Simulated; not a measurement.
# Si4Dy2Rh6, r2SCAN: a self-consistent calculation at fixed positions

Program: an electronic-structure code (development build), plane waves with its own PAW datasets. The cell matches entry 1524205 of the Crystallography Open Database, at 0.996 times its volume per atom.

## Input

Lengths are in Å, energies in eV and positions fractional. Keys for the starting density, mixing and convergence are left out.

```yaml
crystal:
  lattice:
    - [2.73917027, 4.74438671, 0.0]
    - [8.21751082, -4.74438671, 0.0]
    - [0.0, 0.0, 3.53605612]
  atoms:
    - { symbol: Si, position: [0.0, 0.3333, 0.0] }
    - { symbol: Si, position: [0.5, 0.8333, 0.0] }
    - { symbol: Si, position: [0.49995, 0.16665, 0.0] }
    - { symbol: Si, position: [0.99995, 0.66665, 0.0] }
    - { symbol: Dy, position: [0.0, 0.0, 0.0] }
    - { symbol: Dy, position: [0.5, 0.5, 0.0] }
    - { symbol: Rh, position: [0.25, 0.25, 0.5] }
    - { symbol: Rh, position: [0.75, 0.75, 0.5] }
    - { symbol: Rh, position: [0.0, 0.5, 0.5] }
    - { symbol: Rh, position: [0.5, 0.0, 0.5] }
    - { symbol: Rh, position: [0.25, 0.75, 0.5] }
    - { symbol: Rh, position: [0.75, 0.25, 0.5] }
kpoints:
  mp_grid: { grid: [4, 2, 5], shift: [0.5, 0.0, 0.0] }
magnetization:
  spin_polarized: true
scf:
  occupations: { method: fermi_dirac }
hamiltonian:
  pseudopotentials: { kind: paw }
  xc: r2scan
basis:
  ecutwfc: 500
```

## Result

- Free energy: -62296.9398 eV per cell, -5191.4116 eV per atom (its zero depends on the PAW datasets)
- Energy extrapolated to zero smearing: -62296.8398 eV per cell
- Valence electrons: 158
- k-points at the start of the run: 20 (the crystal's symmetry wasn't imposed)
- Spin: collinear
- Total spin moment of the cell: about 9.7 μB

Electrons near each atom are the smooth valence density's integral over a sphere (radii in Å: Si 1.40, Dy 1.40, Rh 1.40). The spheres may overlap, only waves up to 11 Å⁻¹ are summed, and the values aren't ionic charges. The spin moments are the program's own, from other spheres that don't overlap.

| Atom | Electrons | Spin moment, μB |
|---|---|---|
| Si 1 | 4.15 | 0.00 |
| Si 2 | 4.15 | 0.00 |
| Si 3 | 4.15 | 0.00 |
| Si 4 | 4.15 | 0.00 |
| Dy 5 | 17.72 | 4.82 |
| Dy 6 | 17.72 | 4.82 |
| Rh 7 | 16.75 | -0.02 |
| Rh 8 | 16.75 | -0.02 |
| Rh 9 | 16.74 | -0.01 |
| Rh 10 | 16.74 | -0.01 |
| Rh 11 | 16.75 | -0.01 |
| Rh 12 | 16.75 | -0.01 |

Long-wave Fourier components of the smooth valence density, as its integral over the cell times exp(-iG·r), in electrons:

| h k l | d, Å | Re | Im |
|---|---|---|---|
| 1 -1 0 | 4.744 | -0.72 | 0.00 |
| 0 2 0 | 4.744 | -0.73 | 0.00 |
| 1 1 0 | 4.744 | -0.73 | 0.00 |
| 0 0 1 | 3.536 | -38.5 | 0.00 |
| 1 -1 1 | 2.835 | 42.7 | 0.00 |
| 1 -1 -1 | 2.835 | 42.7 | 0.00 |
| 0 2 1 | 2.835 | 42.7 | 0.00 |
| 0 2 -1 | 2.835 | 42.7 | 0.00 |
| 1 1 1 | 2.835 | 42.7 | 0.00 |
| 1 1 -1 | 2.835 | 42.7 | 0.00 |
| 1 -3 0 | 2.739 | 6.44 | 0.00 |
| 2 0 0 | 2.739 | 6.42 | 0.00 |
| 1 3 0 | 2.739 | 6.42 | 0.00 |
| 2 -2 0 | 2.372 | 70.4 | 0.00 |

This state isn't known to be the ground state. An open f shell has many self-consistent states, and a run often ends in a higher one.
